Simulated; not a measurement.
# BaIrO3Er3Sb3, a composed functional: a self-consistent calculation at fixed positions

Program: an electronic-structure code (development build), plane waves with its own PAW datasets. The cell is a stack of two films. It was generated, and needn't be a real material.

## Input

Lengths are in Å, energies in eV and positions fractional. Keys for the starting density, mixing and convergence are left out.

```yaml
crystal:
  lattice:
    - [4.099975, 0.023978, -0.033447]
    - [-0.023978, -4.040581, 0.001759]
    - [-0.112303, -0.005906, 14.000012]
  atoms:
    - { symbol: Ba, position: [0.405572, 0.716983, 0.203677] }
    - { symbol: Ir, position: [0.901639, 0.207553, 0.071051] }
    - { symbol: O, position: [0.901797, 0.720993, 0.069058] }
    - { symbol: O, position: [0.913683, 0.209112, 0.205551] }
    - { symbol: O, position: [0.397975, 0.198444, 0.065419] }
    - { symbol: Er, position: [0.12754, 0.136144, 0.4132] }
    - { symbol: Er, position: [0.617483, 0.629405, 0.644022] }
    - { symbol: Er, position: [0.12688, 0.139846, 0.875304] }
    - { symbol: Sb, position: [0.618865, 0.638273, 0.41403] }
    - { symbol: Sb, position: [0.121963, 0.129692, 0.647227] }
    - { symbol: Sb, position: [0.614139, 0.621294, 0.87637] }
kpoints:
  mp_grid: { grid: [5, 5, 2], shift: [0.5, 0.5, 0.0] }
magnetization:
  spin_polarized: false
scf:
  occupations: { method: fermi_dirac }
  lower_state_search: standard
hamiltonian:
  pseudopotentials: { kind: paw }
  xc: { exchange: r2scan, correlation: pbe }
basis:
  ecutwfc: 500
```

## Result

- Free energy: -75400.2400 eV per cell, -6854.5673 eV per atom (its zero depends on the PAW datasets)
- Energy extrapolated to zero smearing: -75399.6430 eV per cell
- Valence electrons: 156
- k-points at the start of the run: 26
- Spin: not polarised

Electrons near each atom are the smooth valence density's integral over a sphere (radii in Å: Ba 1.40, Ir 1.40, O 0.95, Er 1.40, Sb 1.40). The spheres may overlap, only waves up to 11 Å⁻¹ are summed, and the values aren't ionic charges.

| Atom | Electrons |
|---|---|
| Ba 1 | 7.43 |
| Ir 2 | 16.30 |
| O 3 | 5.71 |
| O 4 | 5.71 |
| O 5 | 5.69 |
| Er 6 | 20.01 |
| Er 7 | 20.01 |
| Er 8 | 20.05 |
| Sb 9 | 13.48 |
| Sb 10 | 13.41 |
| Sb 11 | 13.33 |

Long-wave Fourier components of the smooth valence density, as its integral over the cell times exp(-iG·r), in electrons:

| h k l | d, Å | Re | Im |
|---|---|---|---|
| 0 0 1 | 13.999 | 2.78 | 8.54 |
| 0 0 2 | 6.999 | 13.1 | 2.85 |
| 0 0 3 | 4.666 | 5.90 | -12.4 |
| 1 0 0 | 4.099 | 12.8 | 0.91 |
| 0 1 0 | 4.040 | 6.87 | -17.0 |
| 1 0 -1 | 3.951 | 10.1 | 11.5 |
| 1 0 1 | 3.917 | 12.2 | -3.27 |
| 0 1 1 | 3.883 | -1.65 | -18.1 |
| 0 1 -1 | 3.881 | 11.3 | -8.12 |
| 1 0 -2 | 3.562 | -10.0 | -2.47 |
| 1 0 2 | 3.513 | 24.8 | 4.85 |
| 0 1 2 | 3.500 | 9.37 | -1.57 |
| 0 0 4 | 3.500 | -63.0 | 22.5 |
| 0 1 -2 | 3.498 | -0.61 | -16.2 |

This state isn't known to be the ground state.
